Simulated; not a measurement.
# Tl4Os2, r2SCAN: a self-consistent calculation at fixed positions

Program: an electronic-structure code (development build), plane waves with its own PAW datasets. The cell is a slab in vacuum. It was generated, and needn't be a real material.

## Input

Lengths are in Å, energies in eV and positions fractional. Keys for the starting density, mixing and convergence are left out.

```yaml
crystal:
  lattice:
    - [6.05534, 0.0, 0.0]
    - [-3.057502, 5.254204, 0.0]
    - [0.0, 0.0, 21.97459245]
  atoms:
    - { symbol: Tl, position: [0.60033, 0.30765, 0.45606253] }
    - { symbol: Tl, position: [0.370282, 0.689994, 0.61318964] }
    - { symbol: Os, position: [0.330859, 0.630371, 0.47940701], spin: 2.0 }
    - { symbol: Os, position: [0.613205, 0.255156, 0.59129745], spin: 2.0 }
    - { symbol: Tl, position: [0.062712, 0.061312, 0.52865711] }
    - { symbol: Tl, position: [0.997568, 0.005024, 0.38681036] }
kpoints:
  mp_grid: { grid: [4, 4, 1], shift: [0.5, 0.0, 0.0] }
magnetization:
  spin_polarized: true
scf:
  occupations: { method: fermi_dirac, width: 0.1436 }
hamiltonian:
  pseudopotentials: { kind: paw }
  xc: r2scan
efield:
  axis: 3
  dipole_correction: true
basis:
  ecutwfc: 500
```

## Result

- Free energy: -68617.3099 eV per cell, -11436.2183 eV per atom (its zero depends on the PAW datasets)
- Energy extrapolated to zero smearing: -68617.1493 eV per cell
- Valence electrons: 84
- k-points at the start of the run: 8
- Spin: collinear
- Total spin moment of the cell: about 4.8 μB

Electrons near each atom are the smooth valence density's integral over a sphere (radii in Å: Tl 1.40, Os 1.40). The spheres may overlap, only waves up to 11 Å⁻¹ are summed, and the values aren't ionic charges. The spin moments are the program's own, from other spheres that don't overlap.

| Atom | Electrons | Spin moment, μB |
|---|---|---|
| Tl 1 | 11.22 | -0.06 |
| Tl 2 | 11.20 | -0.04 |
| Os 3 | 14.27 | 2.37 |
| Os 4 | 14.25 | 2.56 |
| Tl 5 | 11.19 | -0.08 |
| Tl 6 | 11.14 | -0.07 |

Long-wave Fourier components of the smooth valence density, as its integral over the cell times exp(-iG·r), in electrons:

| h k l | d, Å | Re | Im |
|---|---|---|---|
| 0 0 1 | 21.975 | -73.4 | 5.38 |
| 0 0 2 | 10.987 | 46.7 | -7.91 |
| 0 0 3 | 7.325 | -16.7 | 6.22 |
| 0 0 4 | 5.494 | -4.58 | -0.94 |
| 1 -1 0 | 5.260 | 1.17 | 2.09 |
| 0 1 0 | 5.254 | 2.92 | -7.78 |
| 1 0 0 | 5.234 | -12.0 | -8.13 |
| 1 -1 1 | 5.115 | -2.34 | -12.3 |
| 1 -1 -1 | 5.115 | 0.31 | 9.15 |
| 0 1 1 | 5.110 | -1.52 | 2.10 |
| 0 1 -1 | 5.110 | -1.39 | 12.9 |
| 1 0 1 | 5.091 | 12.1 | -4.02 |
| 1 0 -1 | 5.091 | 9.59 | 19.4 |
| 1 -1 2 | 4.744 | 2.19 | 15.9 |

This state isn't known to be the ground state.
